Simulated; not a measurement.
# MgAlYb5, PBE: a self-consistent calculation at fixed positions

Program: an electronic-structure code (development build), plane waves with its own PAW datasets. The cell is disordered. It was generated, and needn't be a real material.

## Input

Lengths are in Å, energies in eV and positions fractional. Keys for the starting density, mixing and convergence are left out.

```yaml
crystal:
  lattice:
    - [5.779143, -1.555932, 0.057779]
    - [-0.218369, 5.086589, 0.59996]
    - [0.61177, -0.235199, 5.371142]
  atoms:
    - { symbol: Mg, position: [0.238953, 0.920258, 0.785809] }
    - { symbol: Al, position: [0.903531, 0.518564, 0.354944] }
    - { symbol: Yb, position: [0.411691, 0.535952, 0.013788] }
    - { symbol: Yb, position: [0.83657, 0.37127, 0.910478] }
    - { symbol: Yb, position: [0.254854, 0.42291, 0.546648] }
    - { symbol: Yb, position: [0.285029, 0.962686, 0.275422] }
    - { symbol: Yb, position: [0.713655, 0.874485, 0.548423] }
kpoints:
  mp_grid: { grid: [3, 4, 4], shift: [0.0, 0.5, 0.0] }
magnetization:
  spin_polarized: false
scf:
  occupations: { method: cold, width: 0.0813 }
  lower_state_search: "off"
hamiltonian:
  pseudopotentials: { kind: paw }
  xc: pbe
basis:
  ecutwfc: 420
```

## Result

- Free energy: -71430.7658 eV per cell, -10204.3951 eV per atom (its zero depends on the PAW datasets)
- Energy extrapolated to zero smearing: -71430.7658 eV per cell
- Valence electrons: 133
- k-points at the start of the run: 24
- Spin: not polarised

Electrons near each atom are the smooth valence density's integral over a sphere (radii in Å: Mg 1.40, Al 1.40, Yb 1.40). The spheres may overlap, only waves up to 11 Å⁻¹ are summed, and the values aren't ionic charges.

| Atom | Electrons |
|---|---|
| Mg 1 | 9.33 |
| Al 2 | 2.37 |
| Yb 3 | 22.42 |
| Yb 4 | 22.25 |
| Yb 5 | 22.53 |
| Yb 6 | 22.43 |
| Yb 7 | 22.24 |

Long-wave Fourier components of the smooth valence density, as its integral over the cell times exp(-iG·r), in electrons:

| h k l | d, Å | Re | Im |
|---|---|---|---|
| 1 0 0 | 5.642 | -14.8 | -22.0 |
| 0 0 1 | 5.331 | -3.99 | 8.01 |
| 0 1 0 | 4.862 | -12.0 | 3.88 |
| 1 -1 0 | 4.424 | 1.65 | 17.2 |
| 1 0 1 | 4.222 | -22.9 | 14.2 |
| 0 1 1 | 3.813 | -19.4 | -27.7 |
| 1 0 -1 | 3.601 | 15.8 | -3.80 |
| 1 -1 1 | 3.440 | -33.7 | -18.4 |
| 0 1 -1 | 3.406 | -31.3 | 4.71 |
| 1 -1 -1 | 3.370 | -3.20 | -18.4 |
| 1 1 0 | 3.222 | 2.23 | -10.2 |
| 1 1 1 | 2.984 | 31.8 | -30.3 |
| 2 -1 0 | 2.854 | -29.2 | -21.5 |
| 2 0 0 | 2.821 | -51.1 | 28.3 |

This state isn't known to be the ground state.
